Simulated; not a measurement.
# Pt2Au, PBEsol with spin-orbit coupling: a self-consistent calculation at fixed positions

Program: an electronic-structure code (development build), plane waves with its own PAW datasets. The cell is a crystal's, with a point defect. It was generated, and needn't be a real material.

## Input

Lengths are in Å, energies in eV and positions fractional. Keys for the starting density, mixing and convergence are left out.

```yaml
crystal:
  lattice:
    - [1.643847, 2.838973, 0.007867]
    - [-1.635656, 2.834243, 0.004797]
    - [0.004841, 0.011528, 5.167481]
  atoms:
    - { symbol: Pt, position: [0.324687, 0.324156, 0.23949] }
    - { symbol: Pt, position: [0.65862, 0.661428, 0.763057] }
    - { symbol: Au, position: [0.942939, 0.983362, 0.470732] }
kpoints:
  mp_grid: { grid: [6, 6, 4], shift: [0.0, 0.5, 0.5] }
magnetization:
  noncollinear: true
  spin_orbit: true
scf:
  occupations: { method: fermi_dirac }
hamiltonian:
  pseudopotentials: { kind: paw_fr }
  xc: pbesol
basis:
  ecutwfc: 420
```

## Result

- Free energy: -37872.5475 eV per cell, -12624.1825 eV per atom (its zero depends on the PAW datasets)
- Energy extrapolated to zero smearing: -37872.5096 eV per cell
- Valence electrons: 55
- k-points at the start of the run: 72
- Spin: spinor wavefunctions, with every site's spin moment under 0.01 μB

Electrons near each atom are the smooth valence density's integral over a sphere (radii in Å: Pt 1.40, Au 1.40). The spheres may overlap, only waves up to 11 Å⁻¹ are summed, and the values aren't ionic charges.

| Atom | Electrons |
|---|---|
| Pt 1 | 17.81 |
| Pt 2 | 17.20 |
| Au 3 | 19.39 |

Long-wave Fourier components of the smooth valence density, as its integral over the cell times exp(-iG·r), in electrons:

| h k l | d, Å | Re | Im |
|---|---|---|---|
| 0 0 1 | 5.167 | -13.4 | -2.89 |
| 1 0 0 | 2.843 | 0.15 | 3.30 |
| 1 1 0 | 2.837 | -0.57 | 3.91 |
| 0 1 0 | 2.836 | 0.97 | 0.67 |
| 0 0 2 | 2.584 | -8.98 | 3.91 |
| 1 0 1 | 2.495 | -24.1 | -5.67 |
| 1 1 1 | 2.491 | 6.87 | -4.50 |
| 1 0 -1 | 2.487 | 5.24 | -0.81 |
| 0 1 1 | 2.487 | -25.1 | -3.32 |
| 0 1 -1 | 2.485 | 5.24 | 1.54 |
| 1 1 -1 | 2.482 | -24.8 | -4.27 |
| 1 0 2 | 1.916 | 9.25 | 4.52 |
| 1 1 2 | 1.914 | 11.7 | 5.38 |
| 0 1 2 | 1.910 | 10.0 | 3.09 |

This state isn't known to be the ground state.
